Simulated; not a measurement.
# Ba4As4Te4, PBE: a self-consistent calculation at fixed positions

Program: an electronic-structure code (development build), plane waves with its own PAW datasets. The cell is a known structure type with other elements put in, then strained and with its atoms displaced. It was generated, and needn't be a real material.

## Input

Lengths are in Å, energies in eV and positions fractional. Keys for the starting density, mixing and convergence are left out.

```yaml
crystal:
  lattice:
    - [8.074699, 0.085569, 0.043229]
    - [0.045619, 4.265521, -0.058107]
    - [0.056705, -0.142969, 10.547547]
  atoms:
    - { symbol: Ba, position: [0.219394, 0.276182, 0.335746] }
    - { symbol: Ba, position: [0.281332, 0.731618, 0.841227] }
    - { symbol: Ba, position: [0.724525, 0.219045, 0.15882] }
    - { symbol: Ba, position: [0.771829, 0.743861, 0.664515] }
    - { symbol: As, position: [0.090404, 0.232036, 0.038337] }
    - { symbol: As, position: [0.416121, 0.745745, 0.540463] }
    - { symbol: As, position: [0.589009, 0.249363, 0.472328] }
    - { symbol: As, position: [0.89636, 0.755877, 0.952194] }
    - { symbol: Te, position: [0.093913, 0.228967, 0.655246] }
    - { symbol: Te, position: [0.400763, 0.740425, 0.152729] }
    - { symbol: Te, position: [0.595314, 0.284217, 0.852926] }
    - { symbol: Te, position: [0.909773, 0.746773, 0.346538] }
kpoints:
  mp_grid: { grid: [3, 4, 2], shift: [0.5, 0.5, 0.5] }
magnetization:
  spin_polarized: false
scf:
  occupations: { method: fermi_dirac, width: 0.12 }
  lower_state_search: "off"
hamiltonian:
  pseudopotentials: { kind: paw }
  xc: pbe
basis:
  ecutwfc: 420
```

## Result

- Free energy: -71151.3631 eV per cell, -5929.2803 eV per atom (its zero depends on the PAW datasets)
- Energy extrapolated to zero smearing: -71151.1026 eV per cell
- Valence electrons: 164
- k-points at the start of the run: 12
- Spin: not polarised

Electrons near each atom are the smooth valence density's integral over a sphere (radii in Å: Ba 1.40, As 1.40, Te 1.40). The spheres may overlap, only waves up to 11 Å⁻¹ are summed, and the values aren't ionic charges.

| Atom | Electrons |
|---|---|
| Ba 1 | 7.46 |
| Ba 2 | 7.46 |
| Ba 3 | 7.45 |
| Ba 4 | 7.48 |
| As 5 | 13.79 |
| As 6 | 13.86 |
| As 7 | 13.85 |
| As 8 | 13.80 |
| Te 9 | 14.14 |
| Te 10 | 14.17 |
| Te 11 | 14.18 |
| Te 12 | 14.16 |

Long-wave Fourier components of the smooth valence density, as its integral over the cell times exp(-iG·r), in electrons:

| h k l | d, Å | Re | Im |
|---|---|---|---|
| 0 0 1 | 10.544 | 0.86 | 1.74 |
| 1 0 0 | 8.073 | -0.68 | 0.89 |
| 1 0 1 | 6.445 | 12.5 | -0.65 |
| 1 0 -1 | 6.376 | 16.3 | 1.49 |
| 0 0 2 | 5.272 | 15.8 | -0.17 |
| 1 0 2 | 4.437 | -20.9 | 4.00 |
| 1 0 -2 | 4.392 | 14.7 | -0.55 |
| 0 1 0 | 4.264 | -1.12 | 0.59 |
| 2 0 0 | 4.037 | 16.6 | 0.13 |
| 0 1 -1 | 3.991 | -8.72 | 0.75 |
| 0 1 1 | 3.916 | 9.02 | -1.26 |
| 1 1 0 | 3.804 | 4.22 | -0.99 |
| 2 0 1 | 3.784 | 15.0 | 1.48 |
| 2 0 -1 | 3.756 | -22.1 | 1.03 |

This state isn't known to be the ground state.
